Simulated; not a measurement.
# F11Bi2Ag, PBE: a self-consistent calculation at fixed positions

Program: an electronic-structure code (development build), plane waves with its own PAW datasets. The cell is a crystal's, with a point defect. It was generated, and needn't be a real material.

## Input

Lengths are in Å, energies in eV and positions fractional. Keys for the starting density, mixing and convergence are left out.

```yaml
crystal:
  lattice:
    - [5.171413, 0.069546, 0.099876]
    - [2.397177, 5.260074, -0.03063]
    - [0.36114, 2.242177, 8.687912]
  atoms:
    - { symbol: F, position: [0.331827, 0.226392, 0.223876] }
    - { symbol: F, position: [0.675813, 0.766686, 0.779304] }
    - { symbol: F, position: [0.130579, 0.786031, 0.291229] }
    - { symbol: F, position: [0.930296, 0.216862, 0.722611] }
    - { symbol: F, position: [0.682072, 0.764171, 0.129359] }
    - { symbol: F, position: [0.283539, 0.246827, 0.872825] }
    - { symbol: F, position: [0.79046, 0.233789, 0.373974] }
    - { symbol: Bi, position: [0.716645, 0.018168, 0.224048] }
    - { symbol: Bi, position: [0.297561, 0.991262, 0.771032] }
    - { symbol: F, position: [0.701104, 0.788672, 0.418296] }
    - { symbol: F, position: [0.316365, 0.215248, 0.577491] }
    - { symbol: F, position: [0.804052, 0.233854, 0.056951] }
    - { symbol: F, position: [0.219404, 0.742952, 0.948105] }
    - { symbol: Ag, position: [0.498934, 0.491077, 0.500665] }
kpoints:
  mp_grid: { grid: [4, 4, 2], shift: [0.0, 0.0, 0.5] }
magnetization:
  spin_polarized: false
scf:
  occupations: { method: fermi_dirac }
  lower_state_search: "off"
hamiltonian:
  pseudopotentials: { kind: paw }
  xc: pbe
basis:
  ecutwfc: 420
```

## Result

- Free energy: -41265.1325 eV per cell, -2947.5095 eV per atom (its zero depends on the PAW datasets)
- Energy extrapolated to zero smearing: -41265.1185 eV per cell
- Valence electrons: 126
- k-points at the start of the run: 16
- Spin: not polarised

Electrons near each atom are the smooth valence density's integral over a sphere (radii in Å: F 0.96, Bi 1.40, Ag 1.40). The spheres may overlap, only waves up to 11 Å⁻¹ are summed, and the values aren't ionic charges.

| Atom | Electrons |
|---|---|
| F 1 | 6.77 |
| F 2 | 6.75 |
| F 3 | 6.69 |
| F 4 | 6.81 |
| F 5 | 6.71 |
| F 6 | 6.75 |
| F 7 | 6.69 |
| Bi 8 | 13.78 |
| Bi 9 | 14.06 |
| F 10 | 6.75 |
| F 11 | 6.76 |
| F 12 | 6.73 |
| F 13 | 6.63 |
| Ag 14 | 17.86 |

Long-wave Fourier components of the smooth valence density, as its integral over the cell times exp(-iG·r), in electrons:

| h k l | d, Å | Re | Im |
|---|---|---|---|
| 0 0 1 | 8.711 | -8.82 | -5.29 |
| 0 1 0 | 5.081 | 15.2 | -8.08 |
| 0 1 1 | 4.922 | 20.9 | 3.45 |
| 1 0 0 | 4.673 | -20.4 | 4.11 |
| 1 1 0 | 4.530 | 3.21 | -1.65 |
| 0 0 2 | 4.356 | -11.6 | 6.77 |
| 1 1 1 | 4.323 | 17.3 | -8.77 |
| 1 0 -1 | 4.198 | -9.36 | -3.76 |
| 1 0 1 | 4.043 | 37.5 | -3.80 |
| 0 1 -1 | 3.999 | 10.8 | 6.28 |
| 0 1 2 | 3.774 | -43.2 | -0.26 |
| 1 1 -1 | 3.771 | -34.9 | 5.87 |
| 1 1 2 | 3.438 | 22.8 | 9.00 |
| 1 0 -2 | 3.261 | -19.6 | -2.14 |

This state isn't known to be the ground state.
